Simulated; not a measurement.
# Sb2Na2Ti2O, r2SCAN: a self-consistent calculation at fixed positions

Program: an electronic-structure code (development build), plane waves with its own PAW datasets. The cell is a slab in vacuum. It was generated, and needn't be a real material.

## Input

Lengths are in Å, energies in eV and positions fractional. Keys for the starting density, mixing and convergence are left out.

```yaml
crystal:
  lattice:
    - [5.96066, 0.0, 0.0]
    - [-0.050356, 8.865592, 0.0]
    - [0.0, 0.0, 19.01536617]
  atoms:
    - { symbol: Sb, position: [0.941246, 0.798532, 0.4861396] }
    - { symbol: Sb, position: [0.410508, 0.354366, 0.55299309] }
    - { symbol: Na, position: [0.964239, 0.455469, 0.53939675] }
    - { symbol: Na, position: [0.425778, 0.700483, 0.50014042] }
    - { symbol: Ti, position: [0.694391, 0.086103, 0.51996181], spin: 1.0 }
    - { symbol: Ti, position: [0.188519, 0.070006, 0.52000766], spin: 1.0 }
    - { symbol: O, position: [0.4456, 0.008332, 0.44700691] }
kpoints:
  mp_grid: { grid: [3, 2, 1], shift: [0.5, 0.5, 0.0] }
magnetization:
  spin_polarized: true
scf:
  occupations: { method: methfessel_paxton, width: 0.1385 }
hamiltonian:
  pseudopotentials: { kind: paw }
  xc: r2scan
efield:
  axis: 3
  dipole_correction: true
  amplitude: -0.085
basis:
  ecutwfc: 500
```

## Result

- Free energy: -21550.9849 eV per cell, -3078.7121 eV per atom (its zero depends on the PAW datasets)
- Energy extrapolated to zero smearing: -21550.9886 eV per cell
- Valence electrons: 78
- k-points at the start of the run: 3
- Spin: collinear
- Total spin moment of the cell: about 2.0 μB

Electrons near each atom are the smooth valence density's integral over a sphere (radii in Å: Sb 1.40, Na 1.40, Ti 1.40, O 0.95). The spheres may overlap, only waves up to 11 Å⁻¹ are summed, and the values aren't ionic charges. The spin moments are the program's own, from other spheres that don't overlap.

| Atom | Electrons | Spin moment, μB |
|---|---|---|
| Sb 1 | 13.08 | -0.30 |
| Sb 2 | 13.11 | -0.23 |
| Na 3 | 8.23 | -0.01 |
| Na 4 | 8.20 | -0.01 |
| Ti 5 | 10.52 | 1.01 |
| Ti 6 | 10.55 | 0.94 |
| O 7 | 5.49 | -0.19 |

Long-wave Fourier components of the smooth valence density, as its integral over the cell times exp(-iG·r), in electrons:

| h k l | d, Å | Re | Im |
|---|---|---|---|
| 0 0 1 | 19.015 | -75.2 | 6.70 |
| 0 0 2 | 9.508 | 67.4 | -12.3 |
| 0 1 0 | 8.866 | 10.4 | -2.75 |
| 0 1 1 | 8.035 | -3.96 | -2.76 |
| 0 1 -1 | 8.035 | -16.9 | 6.63 |
| 0 1 2 | 6.484 | -1.48 | 8.78 |
| 0 1 -2 | 6.484 | 22.5 | -8.22 |
| 0 0 3 | 6.338 | -56.3 | 16.0 |
| 1 0 0 | 5.961 | -3.36 | -5.89 |
| 1 0 1 | 5.688 | 4.25 | 4.55 |
| 1 0 -1 | 5.688 | 1.16 | 6.26 |
| 0 1 3 | 5.156 | 5.30 | -14.1 |
| 0 1 -3 | 5.156 | -26.3 | 7.47 |
| 1 0 2 | 5.050 | -3.71 | -2.70 |

This state isn't known to be the ground state.
